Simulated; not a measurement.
# BS4SrLi2, PBE: a self-consistent calculation at fixed positions

Program: an electronic-structure code (development build), plane waves with its own PAW datasets. The cell is a known structure type with other elements put in, then strained and with its atoms displaced. It was generated, and needn't be a real material.

## Input

Lengths are in Å, energies in eV and positions fractional. Keys for the starting density, mixing and convergence are left out.

```yaml
crystal:
  lattice:
    - [-3.087189, 3.083775, 3.67955]
    - [3.104356, -3.094828, 3.703369]
    - [3.098577, 3.106216, -3.688879]
  atoms:
    - { symbol: B, position: [0.496778, 0.501489, 0.002813] }
    - { symbol: S, position: [0.143646, 0.535691, 0.001645] }
    - { symbol: S, position: [0.465166, 0.471552, 0.610124] }
    - { symbol: S, position: [0.532404, 0.143146, 0.996976] }
    - { symbol: S, position: [0.858843, 0.857739, 0.393843] }
    - { symbol: Sr, position: [0.995492, 0.000797, 0.005026] }
    - { symbol: Li, position: [0.750846, 0.246387, 0.499098] }
    - { symbol: Li, position: [0.25744, 0.749147, 0.496225] }
kpoints:
  mp_grid: { grid: [4, 4, 4], shift: [0.0, 0.0, 0.5] }
magnetization:
  spin_polarized: false
scf:
  occupations: { method: fermi_dirac }
  lower_state_search: "off"
hamiltonian:
  pseudopotentials: { kind: paw }
  xc: pbe
basis:
  ecutwfc: 420
```

## Result

- Free energy: -7725.5728 eV per cell, -965.6966 eV per atom (its zero depends on the PAW datasets)
- Energy extrapolated to zero smearing: -7725.4845 eV per cell
- Valence electrons: 43
- k-points at the start of the run: 32
- Spin: not polarised

Electrons near each atom are the smooth valence density's integral over a sphere (radii in Å: B 1.15, S 1.32, Sr 1.40, Li 1.40). The spheres may overlap, only waves up to 11 Å⁻¹ are summed, and the values aren't ionic charges.

| Atom | Electrons |
|---|---|
| B 1 | 2.62 |
| S 2 | 5.38 |
| S 3 | 5.35 |
| S 4 | 5.35 |
| S 5 | 5.35 |
| Sr 6 | 8.11 |
| Li 7 | 3.12 |
| Li 8 | 3.20 |

Long-wave Fourier components of the smooth valence density, as its integral over the cell times exp(-iG·r), in electrons:

| h k l | d, Å | Re | Im |
|---|---|---|---|
| 0 1 0 | 4.760 | 1.83 | 0.17 |
| 0 1 -1 | 4.750 | 1.76 | -0.02 |
| 1 0 -1 | 4.738 | 1.91 | 0.40 |
| 1 0 0 | 4.736 | 1.72 | 0.05 |
| 0 0 1 | 4.390 | 5.87 | -0.19 |
| 1 -1 0 | 4.373 | 5.90 | 0.55 |
| 1 1 -1 | 3.691 | -3.12 | 0.52 |
| 1 -1 -1 | 3.101 | 1.18 | 0.02 |
| 1 -1 1 | 3.095 | 1.15 | -0.15 |
| 0 2 -1 | 2.829 | 8.44 | -7.40 |
| 1 1 0 | 2.827 | 8.69 | 7.62 |
| 1 1 -2 | 2.824 | 8.65 | 7.91 |
| 2 0 -1 | 2.813 | 8.57 | -7.33 |
| 0 1 1 | 2.602 | 3.94 | -4.19 |

This state isn't known to be the ground state.
